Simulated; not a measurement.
# MnSi15C16, PBE +U: a self-consistent calculation at fixed positions

Program: an electronic-structure code (development build), plane waves with its own PAW datasets. The cell is a crystal's, with a point defect. It was generated, and needn't be a real material.

## Input

Lengths are in Å, energies in eV and positions fractional. Keys for the starting density, mixing and convergence are left out.

```yaml
crystal:
  lattice:
    - [-4.3968863, 4.3968863, 4.3968863]
    - [4.3968863, -4.3968863, 4.3968863]
    - [4.3968863, 4.3968863, -4.3968863]
  atoms:
    - { symbol: Mn, position: [0.0, 0.0, 0.0] }
    - { symbol: Si, position: [0.0, 0.25, 0.75] }
    - { symbol: Si, position: [0.0, 0.5, 0.5] }
    - { symbol: Si, position: [0.0, 0.75, 0.25] }
    - { symbol: Si, position: [0.25, 0.0, 0.75] }
    - { symbol: Si, position: [0.25, 0.25, 0.5] }
    - { symbol: Si, position: [0.25, 0.5, 0.25] }
    - { symbol: Si, position: [0.25, 0.75, 0.0] }
    - { symbol: Si, position: [0.5, 0.0, 0.5] }
    - { symbol: Si, position: [0.5, 0.25, 0.25] }
    - { symbol: Si, position: [0.5, 0.5, 0.0] }
    - { symbol: Si, position: [0.5, 0.75, 0.75] }
    - { symbol: Si, position: [0.75, 0.0, 0.25] }
    - { symbol: Si, position: [0.75, 0.25, 0.0] }
    - { symbol: Si, position: [0.75, 0.5, 0.75] }
    - { symbol: Si, position: [0.75, 0.75, 0.5] }
    - { symbol: C, position: [0.253933953, 0.253933953, 0.253933953] }
    - { symbol: C, position: [0.25, 0.5, 0.0] }
    - { symbol: C, position: [0.25, 0.75, 0.75] }
    - { symbol: C, position: [0.25, 0.0, 0.5] }
    - { symbol: C, position: [0.5, 0.25, 0.0] }
    - { symbol: C, position: [0.5, 0.5, 0.75] }
    - { symbol: C, position: [0.5, 0.75, 0.5] }
    - { symbol: C, position: [0.5, 0.0, 0.25] }
    - { symbol: C, position: [0.75, 0.25, 0.75] }
    - { symbol: C, position: [0.75, 0.5, 0.5] }
    - { symbol: C, position: [0.75, 0.75, 0.25] }
    - { symbol: C, position: [0.746066047, 0.0, 0.0] }
    - { symbol: C, position: [0.0, 0.25, 0.5] }
    - { symbol: C, position: [0.0, 0.5, 0.25] }
    - { symbol: C, position: [0.0, 0.746066047, 0.0] }
    - { symbol: C, position: [0.0, 0.0, 0.746066047] }
kpoints:
  mp_grid: { grid: [3, 3, 3], shift: [0.0, 0.0, 0.0] }
magnetization:
  spin_polarized: true
  initial_magnetization: 4.0
scf:
  occupations: { method: gaussian, width: 0.0238 }
hamiltonian:
  pseudopotentials: { kind: paw }
  xc: pbe
  hubbard:
    projectors: all-electron-ortho-atomic
    sites: [{ species: Mn, l: d, u_eff: 5.45 }]
basis:
  ecutwfc: 420
total_charge: -1
```

## Result

- Free energy: -17440.7716 eV per cell, -545.0241 eV per atom (its zero depends on the PAW datasets)
- Energy extrapolated to zero smearing: -17440.7699 eV per cell
- Valence electrons: 140
- k-points at the start of the run: 4
- Spin: collinear
- Total spin moment of the cell: about -4.0 μB

Electrons near each atom are the smooth valence density's integral over a sphere (radii in Å: Mn 1.40, Si 1.40, C 1.06). The spheres may overlap, only waves up to 11 Å⁻¹ are summed, and the values aren't ionic charges. The spin moments are the program's own, from other spheres that don't overlap.

| Atom | Electrons | Spin moment, μB |
|---|---|---|
| Mn 1 | 15.32 | -3.33 |
| Si 2 | 4.46 | -0.01 |
| Si 3 | 4.45 | 0.00 |
| Si 4 | 4.46 | -0.01 |
| Si 5 | 4.46 | -0.01 |
| Si 6 | 4.46 | -0.01 |
| Si 7 | 4.46 | -0.01 |
| Si 8 | 4.46 | -0.01 |
| Si 9 | 4.45 | 0.00 |
| Si 10 | 4.46 | -0.01 |
| Si 11 | 4.45 | 0.00 |
| Si 12 | 4.46 | -0.01 |
| Si 13 | 4.46 | -0.01 |
| Si 14 | 4.46 | -0.01 |
| Si 15 | 4.46 | -0.01 |
| Si 16 | 4.46 | -0.01 |
| C 17 | 4.21 | 0.08 |
| C 18 | 4.22 | 0.00 |
| C 19 | 4.22 | 0.00 |
| C 20 | 4.22 | 0.00 |
| C 21 | 4.22 | 0.00 |
| C 22 | 4.22 | 0.00 |
| C 23 | 4.22 | 0.00 |
| C 24 | 4.22 | 0.00 |
| C 25 | 4.22 | 0.00 |
| C 26 | 4.22 | 0.00 |
| C 27 | 4.22 | 0.00 |
| C 28 | 4.21 | 0.08 |
| C 29 | 4.22 | 0.00 |
| C 30 | 4.22 | 0.00 |
| C 31 | 4.21 | 0.08 |
| C 32 | 4.21 | 0.08 |

Eigenvalues of the Hubbard occupation matrices (spin up; spin down):

- Mn 1 3d: 0.04 0.04 0.19 0.19 0.19; 0.90 0.90 0.90 0.99 0.99

Long-wave Fourier components of the smooth valence density, as its integral over the cell times exp(-iG·r), in electrons:

| h k l | d, Å | Re | Im |
|---|---|---|---|
| 0 0 1 | 6.218 | 10.5 | 0.00 |
| 0 1 0 | 6.218 | 10.5 | 0.00 |
| 0 1 -1 | 6.218 | 10.5 | 0.00 |
| 1 0 0 | 6.218 | 10.5 | 0.00 |
| 1 0 -1 | 6.218 | 10.5 | 0.00 |
| 1 -1 0 | 6.218 | 10.5 | 0.00 |
| 1 1 -1 | 4.397 | 9.87 | 0.00 |
| 1 -1 1 | 4.397 | 9.87 | 0.00 |
| 1 -1 -1 | 4.397 | 9.87 | 0.00 |
| 0 1 1 | 3.590 | 9.68 | 0.20 |
| 0 1 -2 | 3.590 | 9.68 | 0.20 |
| 0 2 -1 | 3.590 | 9.68 | -0.20 |
| 1 0 1 | 3.590 | 9.68 | 0.20 |
| 1 0 -2 | 3.590 | 9.68 | 0.20 |

This state isn't known to be the ground state.
